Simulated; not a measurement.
# P2Tl2O8, a composed functional: a self-consistent calculation at fixed positions

Program: an electronic-structure code (development build), plane waves with its own PAW datasets. The cell matches entry 2310637 of the Crystallography Open Database, at 1.040 times its volume per atom.

## Input

Lengths are in Å, energies in eV and positions fractional. Keys for the starting density, mixing and convergence are left out.

```yaml
crystal:
  lattice:
    - [2.73263375, 4.05716336, 0.0]
    - [2.73263375, -4.05716336, 0.0]
    - [0.0, 0.0, -7.16309666]
  atoms:
    - { symbol: P, position: [0.358, 0.642, 0.75] }
    - { symbol: P, position: [0.642, 0.358, 0.25] }
    - { symbol: Tl, position: [0.0, 0.0, 0.0] }
    - { symbol: Tl, position: [0.0, 0.0, 0.5] }
    - { symbol: O, position: [0.706, 0.766, 0.75] }
    - { symbol: O, position: [0.294, 0.234, 0.25] }
    - { symbol: O, position: [0.766, 0.706, 0.25] }
    - { symbol: O, position: [0.234, 0.294, 0.75] }
    - { symbol: O, position: [0.246, 0.754, 0.93] }
    - { symbol: O, position: [0.754, 0.246, 0.43] }
    - { symbol: O, position: [0.754, 0.246, 0.07] }
    - { symbol: O, position: [0.246, 0.754, 0.57] }
kpoints:
  mp_grid: { grid: [4, 4, 3], shift: [0.0, 0.0, 0.0] }
magnetization:
  spin_polarized: false
scf:
  occupations: { method: fermi_dirac }
  lower_state_search: "off"
hamiltonian:
  pseudopotentials: { kind: paw }
  xc: { exchange: { slater: 0.18, b88: 0.82 }, correlation: lyp }
basis:
  ecutwfc: 420
```

## Result

- Free energy: -28811.5125 eV per cell, -2400.9594 eV per atom (its zero depends on the PAW datasets)
- Energy extrapolated to zero smearing: -28811.5123 eV per cell
- Valence electrons: 84
- k-points at the start of the run: 14
- Spin: not polarised

Electrons near each atom are the smooth valence density's integral over a sphere (radii in Å: P 1.39, Tl 1.40, O 0.95). The spheres may overlap, only waves up to 11 Å⁻¹ are summed, and the values aren't ionic charges.

| Atom | Electrons |
|---|---|
| P 1 | 8.92 |
| P 2 | 8.92 |
| Tl 3 | 11.34 |
| Tl 4 | 11.34 |
| O 5 | 5.84 |
| O 6 | 5.84 |
| O 7 | 5.84 |
| O 8 | 5.84 |
| O 9 | 5.86 |
| O 10 | 5.86 |
| O 11 | 5.86 |
| O 12 | 5.86 |

Long-wave Fourier components of the smooth valence density, as its integral over the cell times exp(-iG·r), in electrons:

| h k l | d, Å | Re | Im |
|---|---|---|---|
| 0 1 0 | 4.533 | 13.8 | 0.00 |
| 1 0 0 | 4.533 | 13.8 | 0.00 |
| 1 -1 0 | 4.057 | 14.7 | 0.00 |
| 0 1 1 | 3.830 | -12.5 | 0.00 |
| 0 1 -1 | 3.830 | 12.5 | 0.00 |
| 1 0 1 | 3.830 | 12.5 | 0.00 |
| 1 0 -1 | 3.830 | -12.5 | 0.00 |
| 0 0 2 | 3.582 | 4.69 | 0.00 |
| 1 -1 1 | 3.530 | -10.6 | 0.00 |
| 1 -1 -1 | 3.530 | 10.6 | 0.00 |
| 0 1 2 | 2.810 | 16.2 | 0.00 |
| 0 1 -2 | 2.810 | 16.2 | 0.00 |
| 1 0 2 | 2.810 | 16.2 | 0.00 |
| 1 0 -2 | 2.810 | 16.2 | 0.00 |

This state isn't known to be the ground state.
